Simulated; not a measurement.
# La2Ru2AlC, a composed functional: a self-consistent calculation at fixed positions

Program: an electronic-structure code (development build), plane waves with its own PAW datasets. The cell is a known structure type with other elements put in, at an estimated volume. It was generated, and needn't be a real material.

## Input

Lengths are in Å, energies in eV and positions fractional. Keys for the starting density, mixing and convergence are left out.

```yaml
crystal:
  lattice:
    - [-2.135495, 3.121556, 4.639895]
    - [4.27099, 0.0, 0.0]
    - [2.135495, 3.121556, -4.639895]
  atoms:
    - { symbol: La, position: [0.18923, 0.68923, 0.81077] }
    - { symbol: La, position: [0.81077, 0.31077, 0.18923] }
    - { symbol: Ru, position: [0.29332, 0.0, 0.29332] }
    - { symbol: Ru, position: [0.70668, 0.0, 0.70668] }
    - { symbol: Al, position: [0.5, 0.5, 0.5] }
    - { symbol: C, position: [0.0, 0.0, 0.0] }
kpoints:
  mp_grid: { grid: [2, 3, 2], shift: [0, 0, 0] }
magnetization:
  spin_polarized: false
scf:
  occupations: { method: cold, width: 0.1105 }
hamiltonian:
  pseudopotentials: { kind: paw }
  xc: { preset: r2scan0, exx: 0.256 }
basis:
  ecutwfc: 500
```

## Result

The hybrid ran on the mesh above. Its free energy and density were then corrected to a 4×5×4 mesh, by adding the change that an r2SCAN run showed between the two meshes.

- Free energy: -25101.7634 eV per cell, -4183.6272 eV per atom (its zero depends on the PAW datasets)
- Valence electrons: 61
- k-points at the start of the run: 6
- Spin: not polarised

Electrons near each atom are the smooth valence density's integral over a sphere (radii in Å: La 1.40, Ru 1.40, Al 1.40, C 1.06). The spheres may overlap, only waves up to 11 Å⁻¹ are summed, and the values aren't ionic charges.

| Atom | Electrons |
|---|---|
| La 1 | 8.15 |
| La 2 | 8.15 |
| Ru 3 | 15.71 |
| Ru 4 | 15.71 |
| Al 5 | 2.42 |
| C 6 | 4.15 |

Long-wave Fourier components of the smooth valence density, as its integral over the cell times exp(-iG·r), in electrons:

| h k l | d, Å | Re | Im |
|---|---|---|---|
| 0 0 1 | 5.180 | -0.09 | 0.00 |
| 1 0 0 | 5.180 | -0.09 | 0.00 |
| 1 0 -1 | 4.640 | 20.9 | 0.00 |
| 0 1 0 | 3.880 | 21.1 | 0.00 |
| 1 -1 -1 | 3.880 | 21.1 | 0.00 |
| 0 1 1 | 3.525 | -12.5 | 0.00 |
| 1 -1 0 | 3.525 | -12.5 | 0.00 |
| 1 0 1 | 3.122 | -5.87 | 0.00 |
| 0 1 -1 | 2.807 | 2.86 | 0.00 |
| 1 1 0 | 2.807 | 2.86 | 0.00 |
| 1 -1 -2 | 2.807 | 2.86 | 0.00 |
| 2 -1 -1 | 2.807 | 2.86 | 0.00 |
| 1 0 -2 | 2.772 | -9.18 | 0.00 |
| 2 0 -1 | 2.772 | -9.18 | 0.00 |

This state isn't known to be the ground state.
